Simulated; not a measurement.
# Al2H5C, r2SCAN: a self-consistent calculation at fixed positions

Program: an electronic-structure code (development build), plane waves with its own PAW datasets. The cell is a crystal's, with a point defect. It was generated, and needn't be a real material.

## Input

Lengths are in Å, energies in eV and positions fractional. Keys for the starting density, mixing and convergence are left out.

```yaml
crystal:
  lattice:
    - [4.25072, 0.014796, -0.005381]
    - [-2.112547, 3.65725, 0.00345]
    - [-2.12586, 1.214929, 3.746939]
  atoms:
    - { symbol: Al, position: [0.001529, 0.983203, 0.957515] }
    - { symbol: Al, position: [0.443462, 0.521161, 0.434143] }
    - { symbol: H, position: [0.852849, 0.765423, 0.738215] }
    - { symbol: H, position: [0.268271, 0.400176, 0.730411] }
    - { symbol: H, position: [0.638391, 0.10901, 0.712333] }
    - { symbol: C, position: [0.118763, 0.269653, 0.230618] }
    - { symbol: H, position: [0.700963, 0.610857, 0.253564] }
    - { symbol: H, position: [0.369759, 0.857533, 0.261826] }
kpoints:
  mp_grid: { grid: [5, 5, 5], shift: [0.5, 0.0, 0.0] }
magnetization:
  spin_polarized: false
scf:
  occupations: { method: fermi_dirac }
  lower_state_search: "off"
hamiltonian:
  pseudopotentials: { kind: paw }
  xc: r2scan
basis:
  ecutwfc: 500
```

## Result

- Free energy: -1400.7632 eV per cell, -175.0954 eV per atom (its zero depends on the PAW datasets)
- Energy extrapolated to zero smearing: -1400.7324 eV per cell
- Valence electrons: 15
- k-points at the start of the run: 63
- Spin: not polarised

Electrons near each atom are the smooth valence density's integral over a sphere (radii in Å: Al 1.40, H 0.66, C 1.06). The spheres may overlap, only waves up to 11 Å⁻¹ are summed, and the values aren't ionic charges.

| Atom | Electrons |
|---|---|
| Al 1 | 3.32 |
| Al 2 | 4.36 |
| H 3 | 0.84 |
| H 4 | 0.77 |
| H 5 | 0.71 |
| C 6 | 3.87 |
| H 7 | 0.77 |
| H 8 | 0.87 |

Long-wave Fourier components of the smooth valence density, as its integral over the cell times exp(-iG·r), in electrons:

| h k l | d, Å | Re | Im |
|---|---|---|---|
| 0 0 1 | 3.744 | -0.05 | -2.30 |
| 1 0 0 | 3.502 | 1.14 | -1.66 |
| 1 -1 -1 | 3.487 | -1.28 | 0.87 |
| 0 1 0 | 3.483 | -0.41 | -1.60 |
| 1 0 -1 | 3.086 | 3.49 | 0.71 |
| 0 1 1 | 3.070 | -0.26 | 0.59 |
| 1 -1 0 | 3.066 | 2.79 | 2.25 |
| 1 0 1 | 2.232 | -1.22 | -0.56 |
| 1 -1 -2 | 2.232 | -1.62 | -0.96 |
| 0 1 -1 | 2.228 | 0.62 | -0.52 |
| 2 -1 -1 | 2.125 | -1.89 | 1.11 |
| 1 1 0 | 2.124 | -2.04 | -0.44 |
| 1 -2 -1 | 2.112 | -1.87 | -0.53 |
| 1 0 -2 | 1.920 | -0.17 | 0.69 |

This state isn't known to be the ground state.
